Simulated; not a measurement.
# Sn4Nb10Si2, r2SCAN +U: a self-consistent calculation at fixed positions

Program: an electronic-structure code (development build), plane waves with its own PAW datasets. The cell is disordered. It was generated, and needn't be a real material.

## Input

Lengths are in Å, energies in eV and positions fractional. Keys for the starting density, mixing and convergence are left out.

```yaml
crystal:
  lattice:
    - [5.77972, 0.45483, 0.972691]
    - [0.076364, 7.268779, -0.071621]
    - [1.644812, -0.015966, 7.280904]
  atoms:
    - { symbol: Sn, position: [0.589415, 0.832906, 0.206889] }
    - { symbol: Sn, position: [0.289717, 0.325272, 0.464067] }
    - { symbol: Sn, position: [0.530055, 0.813284, 0.830438] }
    - { symbol: Sn, position: [0.88769, 0.467212, 0.727756] }
    - { symbol: Nb, position: [0.977467, 0.587162, 0.162111] }
    - { symbol: Nb, position: [0.922953, 0.045266, 0.64147] }
    - { symbol: Nb, position: [0.465497, 0.172262, 0.928877] }
    - { symbol: Nb, position: [0.134615, 0.994094, 0.236983] }
    - { symbol: Nb, position: [0.302281, 0.531385, 0.771751] }
    - { symbol: Nb, position: [0.834946, 0.214462, 0.077344] }
    - { symbol: Nb, position: [0.745518, 0.34609, 0.453857] }
    - { symbol: Nb, position: [0.517556, 0.01716, 0.534248] }
    - { symbol: Nb, position: [0.511098, 0.518749, 0.068822] }
    - { symbol: Nb, position: [0.152487, 0.683218, 0.454227] }
    - { symbol: Si, position: [0.168097, 0.993677, 0.84935] }
    - { symbol: Si, position: [0.701258, 0.689312, 0.508921] }
kpoints:
  mp_grid: { grid: [4, 3, 3], shift: [0.5, 0.5, 0.0] }
magnetization:
  spin_polarized: false
scf:
  occupations: { method: fermi_dirac, width: 0.011 }
  lower_state_search: "off"
hamiltonian:
  pseudopotentials: { kind: paw }
  xc: r2scan
  hubbard:
    projectors: all-electron-ortho-atomic
    sites: [{ species: Nb, l: d, u_eff: 3.92 }]
basis:
  ecutwfc: 500
```

## Result

- Free energy: -71012.6806 eV per cell, -4438.2925 eV per atom (its zero depends on the PAW datasets)
- Energy extrapolated to zero smearing: -71012.6788 eV per cell
- Valence electrons: 194
- k-points at the start of the run: 18
- Spin: not polarised

Electrons near each atom are the smooth valence density's integral over a sphere (radii in Å: Sn 1.40, Nb 1.40, Si 1.40). The spheres may overlap, only waves up to 11 Å⁻¹ are summed, and the values aren't ionic charges.

| Atom | Electrons |
|---|---|
| Sn 1 | 12.73 |
| Sn 2 | 12.75 |
| Sn 3 | 13.00 |
| Sn 4 | 12.85 |
| Nb 5 | 11.44 |
| Nb 6 | 11.50 |
| Nb 7 | 11.54 |
| Nb 8 | 11.33 |
| Nb 9 | 11.52 |
| Nb 10 | 11.38 |
| Nb 11 | 11.62 |
| Nb 12 | 11.70 |
| Nb 13 | 11.57 |
| Nb 14 | 11.62 |
| Si 15 | 3.99 |
| Si 16 | 4.09 |

Eigenvalues of the Hubbard occupation matrices (for one spin):

- Nb 5 4d: 0.23 0.30 0.36 0.57 0.67
- Nb 6 4d: 0.24 0.30 0.38 0.61 0.65
- Nb 7 4d: 0.28 0.30 0.36 0.59 0.63
- Nb 8 4d: 0.27 0.32 0.40 0.50 0.63
- Nb 9 4d: 0.23 0.32 0.38 0.61 0.69
- Nb 10 4d: 0.28 0.29 0.40 0.53 0.62
- Nb 11 4d: 0.35 0.37 0.43 0.46 0.63
- Nb 12 4d: 0.29 0.33 0.48 0.57 0.61
- Nb 13 4d: 0.22 0.35 0.38 0.60 0.66
- Nb 14 4d: 0.23 0.34 0.45 0.59 0.64

Long-wave Fourier components of the smooth valence density, as its integral over the cell times exp(-iG·r), in electrons:

| h k l | d, Å | Re | Im |
|---|---|---|---|
| 0 1 0 | 7.235 | -6.67 | -2.92 |
| 0 0 1 | 6.904 | -6.84 | 1.06 |
| 1 0 0 | 5.417 | -11.5 | 4.07 |
| 1 0 1 | 5.366 | -13.3 | -0.42 |
| 0 1 -1 | 5.112 | -7.35 | 8.71 |
| 0 1 1 | 4.885 | 3.64 | 0.72 |
| 1 1 0 | 4.553 | -2.64 | -4.15 |
| 1 1 1 | 4.441 | 0.65 | -15.7 |
| 1 -1 1 | 4.190 | -6.21 | -1.48 |
| 1 -1 0 | 4.148 | -16.5 | 8.94 |
| 1 0 -1 | 3.642 | -12.4 | 13.7 |
| 0 2 0 | 3.618 | 14.3 | -1.47 |
| 1 0 2 | 3.596 | 3.74 | -19.1 |
| 0 0 2 | 3.452 | 2.26 | -8.97 |

This state isn't known to be the ground state.
